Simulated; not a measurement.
# Pd8Zr4K2Cu2, PBE: a self-consistent calculation at fixed positions

Program: an electronic-structure code (development build), plane waves with its own PAW datasets. The cell is disordered. It was generated, and needn't be a real material.

## Input

Lengths are in Å, energies in eV and positions fractional. Keys for the starting density, mixing and convergence are left out.

```yaml
crystal:
  lattice:
    - [7.057636, 0.352264, 1.099554]
    - [-0.494215, 7.151513, 0.850456]
    - [0.483856, 0.075887, 6.316323]
  atoms:
    - { symbol: Pd, position: [0.429775, 0.830111, 0.344364] }
    - { symbol: Pd, position: [0.227841, 0.077018, 0.189889] }
    - { symbol: Zr, position: [0.230105, 0.286253, 0.520467] }
    - { symbol: Zr, position: [0.047577, 0.796949, 0.537777] }
    - { symbol: Zr, position: [0.525376, 0.47135, 0.15272] }
    - { symbol: Zr, position: [0.288374, 0.943481, 0.796383] }
    - { symbol: K, position: [0.999801, 0.471534, 0.91381] }
    - { symbol: K, position: [0.700804, 0.041141, 0.521759] }
    - { symbol: Cu, position: [0.740709, 0.562857, 0.607472] }
    - { symbol: Cu, position: [0.589634, 0.112439, 0.122153] }
    - { symbol: Pd, position: [0.20878, 0.678693, 0.151018] }
    - { symbol: Pd, position: [0.385015, 0.588036, 0.66925] }
    - { symbol: Pd, position: [0.480845, 0.276211, 0.813889] }
    - { symbol: Pd, position: [0.933411, 0.07258, 0.961186] }
    - { symbol: Pd, position: [0.60005, 0.82457, 0.94889] }
    - { symbol: Pd, position: [0.796597, 0.710442, 0.220827] }
kpoints:
  mp_grid: { grid: [3, 3, 3], shift: [0.0, 0.0, 0.0] }
magnetization:
  spin_polarized: false
scf:
  occupations: { method: fermi_dirac }
  lower_state_search: "off"
hamiltonian:
  pseudopotentials: { kind: paw }
  xc: pbe
basis:
  ecutwfc: 420
```

## Result

- Free energy: -88840.9893 eV per cell, -5552.5618 eV per atom (its zero depends on the PAW datasets)
- Energy extrapolated to zero smearing: -88840.7811 eV per cell
- Valence electrons: 248
- k-points at the start of the run: 14
- Spin: not polarised

Electrons near each atom are the smooth valence density's integral over a sphere (radii in Å: Pd 1.40, Zr 1.40, K 1.40, Cu 1.40). The spheres may overlap, only waves up to 11 Å⁻¹ are summed, and the values aren't ionic charges.

| Atom | Electrons |
|---|---|
| Pd 1 | 17.67 |
| Pd 2 | 17.41 |
| Zr 3 | 9.98 |
| Zr 4 | 10.02 |
| Zr 5 | 10.03 |
| Zr 6 | 10.20 |
| K 7 | 8.06 |
| K 8 | 8.03 |
| Cu 9 | 18.47 |
| Cu 10 | 18.90 |
| Pd 11 | 17.41 |
| Pd 12 | 17.48 |
| Pd 13 | 17.44 |
| Pd 14 | 17.21 |
| Pd 15 | 17.48 |
| Pd 16 | 17.36 |

Long-wave Fourier components of the smooth valence density, as its integral over the cell times exp(-iG·r), in electrons:

| h k l | d, Å | Re | Im |
|---|---|---|---|
| 0 1 0 | 7.160 | 14.1 | 31.0 |
| 1 0 0 | 6.958 | -42.9 | -6.62 |
| 0 0 1 | 6.116 | 25.7 | -10.7 |
| 1 0 1 | 5.232 | -8.40 | 4.93 |
| 1 -1 0 | 5.067 | 7.37 | -8.74 |
| 0 1 1 | 4.974 | 45.6 | -38.5 |
| 1 1 0 | 4.916 | -4.22 | -3.16 |
| 1 1 1 | 4.410 | -1.07 | 26.8 |
| 0 1 -1 | 4.382 | 9.43 | 8.76 |
| 1 0 -1 | 4.143 | 2.14 | 8.71 |
| 1 -1 1 | 4.060 | -12.6 | 24.4 |
| 1 -1 -1 | 3.760 | -5.97 | -3.73 |
| 0 2 0 | 3.580 | -2.03 | -37.1 |
| 2 0 0 | 3.479 | -7.82 | -3.07 |

This state isn't known to be the ground state.
